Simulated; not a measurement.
# Ag6Sb2, r2SCAN0: a self-consistent calculation at fixed positions

Program: an electronic-structure code (development build), plane waves with its own PAW datasets. The cell is a known structure type with other elements put in, at an estimated volume. It was generated, and needn't be a real material.

## Input

Lengths are in Å, energies in eV and positions fractional. Keys for the starting density, mixing and convergence are left out.

```yaml
crystal:
  lattice:
    - [6.107242, 0.0, 0.0]
    - [0.0, 4.891729, 0.0]
    - [0.0, 0.0, 5.305257]
  atoms:
    - { symbol: Ag, position: [0.0, 0.25, 0.6631] }
    - { symbol: Ag, position: [0.5, 0.25, 0.6631] }
    - { symbol: Ag, position: [0.5, 0.75, 0.3369] }
    - { symbol: Ag, position: [0.0, 0.75, 0.3369] }
    - { symbol: Ag, position: [0.25, 0.75, 0.8277] }
    - { symbol: Ag, position: [0.75, 0.25, 0.1723] }
    - { symbol: Sb, position: [0.25, 0.25, 0.1687] }
    - { symbol: Sb, position: [0.75, 0.75, 0.8313] }
kpoints:
  mp_grid: { grid: [2, 3, 2], shift: [0, 0, 0] }
magnetization:
  spin_polarized: false
scf:
  occupations: { method: fermi_dirac }
hamiltonian:
  pseudopotentials: { kind: paw }
  xc: r2scan0
basis:
  ecutwfc: 500
```

## Result

The hybrid ran on the mesh above. Its free energy and density were then corrected to a 3×4×4 mesh, by adding the change that an r2SCAN run showed between the two meshes.

- Free energy: -58618.1684 eV per cell, -7327.2710 eV per atom (its zero depends on the PAW datasets)
- Valence electrons: 144
- k-points at the start of the run: 8
- Spin: not polarised

Electrons near each atom are the smooth valence density's integral over a sphere (radii in Å: Ag 1.40, Sb 1.40). The spheres may overlap, only waves up to 11 Å⁻¹ are summed, and the values aren't ionic charges.

| Atom | Electrons |
|---|---|
| Ag 1 | 18.04 |
| Ag 2 | 18.04 |
| Ag 3 | 18.04 |
| Ag 4 | 18.04 |
| Ag 5 | 18.03 |
| Ag 6 | 18.03 |
| Sb 7 | 13.10 |
| Sb 8 | 13.10 |

Long-wave Fourier components of the smooth valence density, as its integral over the cell times exp(-iG·r), in electrons:

| h k l | d, Å | Re | Im |
|---|---|---|---|
| 0 0 1 | 5.305 | -6.72 | 0.00 |
| 1 0 1 | 4.005 | 7.43 | 0.00 |
| 1 0 -1 | 4.005 | -7.43 | 0.00 |
| 1 1 0 | 3.818 | 8.10 | 0.00 |
| 1 -1 0 | 3.818 | -8.10 | 0.00 |
| 0 1 1 | 3.596 | 5.69 | 0.00 |
| 0 1 -1 | 3.596 | -5.69 | 0.00 |
| 1 1 1 | 3.099 | 3.22 | 0.00 |
| 1 1 -1 | 3.099 | 3.22 | 0.00 |
| 1 -1 1 | 3.099 | -3.22 | 0.00 |
| 1 -1 -1 | 3.099 | -3.22 | 0.00 |
| 2 0 0 | 3.054 | 7.65 | 0.00 |
| 0 0 2 | 2.653 | -42.3 | 0.00 |
| 2 0 1 | 2.647 | -42.3 | 0.00 |

This state isn't known to be the ground state.
